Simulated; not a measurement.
# Se2Bi2Te, PBE: a self-consistent calculation at fixed positions

Program: an electronic-structure code (development build), plane waves with its own PAW datasets. The cell is a crystal's, with a point defect. It was generated, and needn't be a real material.

## Input

Lengths are in Å, energies in eV and positions fractional. Keys for the starting density, mixing and convergence are left out.

```yaml
crystal:
  lattice:
    - [4.036842, 0.006353, -0.010911]
    - [-2.012919, 3.504836, -0.000582]
    - [-2.041921, 1.149974, 9.381052]
  atoms:
    - { symbol: Se, position: [0.402319, 0.641284, 0.18889] }
    - { symbol: Bi, position: [0.612309, 0.37216, 0.806329] }
    - { symbol: Se, position: [0.200486, 0.755979, 0.658972] }
    - { symbol: Bi, position: [0.746731, 0.196755, 0.370155] }
    - { symbol: Te, position: [0.010522, 0.999163, 0.016833] }
kpoints:
  mp_grid: { grid: [5, 5, 2], shift: [0.0, 0.0, 0.5] }
magnetization:
  spin_polarized: false
scf:
  occupations: { method: gaussian, width: 0.0171 }
  lower_state_search: "off"
hamiltonian:
  pseudopotentials: { kind: paw }
  xc: pbe
basis:
  ecutwfc: 420
```

## Result

- Free energy: -42710.7297 eV per cell, -8542.1459 eV per atom (its zero depends on the PAW datasets)
- Energy extrapolated to zero smearing: -42710.7297 eV per cell
- Valence electrons: 78
- k-points at the start of the run: 25
- Spin: not polarised

Electrons near each atom are the smooth valence density's integral over a sphere (radii in Å: Se 1.40, Bi 1.40, Te 1.40). The spheres may overlap, only waves up to 11 Å⁻¹ are summed, and the values aren't ionic charges.

| Atom | Electrons |
|---|---|
| Se 1 | 14.99 |
| Bi 2 | 12.88 |
| Se 3 | 15.08 |
| Bi 4 | 12.73 |
| Te 5 | 14.22 |

Long-wave Fourier components of the smooth valence density, as its integral over the cell times exp(-iG·r), in electrons:

| h k l | d, Å | Re | Im |
|---|---|---|---|
| 0 0 1 | 9.377 | 7.66 | 0.02 |
| 0 0 2 | 4.689 | -12.0 | -5.79 |
| 0 1 0 | 3.482 | 0.21 | 6.00 |
| 1 0 0 | 3.474 | -2.53 | -3.90 |
| 1 -1 -1 | 3.469 | -1.84 | 5.26 |
| 1 0 -1 | 3.405 | -1.61 | -5.80 |
| 0 1 1 | 3.401 | 1.58 | -1.15 |
| 1 -1 0 | 3.389 | -7.70 | 0.80 |
| 0 1 -1 | 3.143 | 4.52 | 1.94 |
| 1 -1 -2 | 3.133 | 6.52 | -0.58 |
| 1 0 1 | 3.128 | 6.28 | 3.54 |
| 0 0 3 | 3.126 | 9.33 | -6.02 |
| 1 0 -2 | 2.983 | 43.6 | 6.76 |
| 0 1 2 | 2.972 | 44.5 | -4.37 |

This state isn't known to be the ground state.
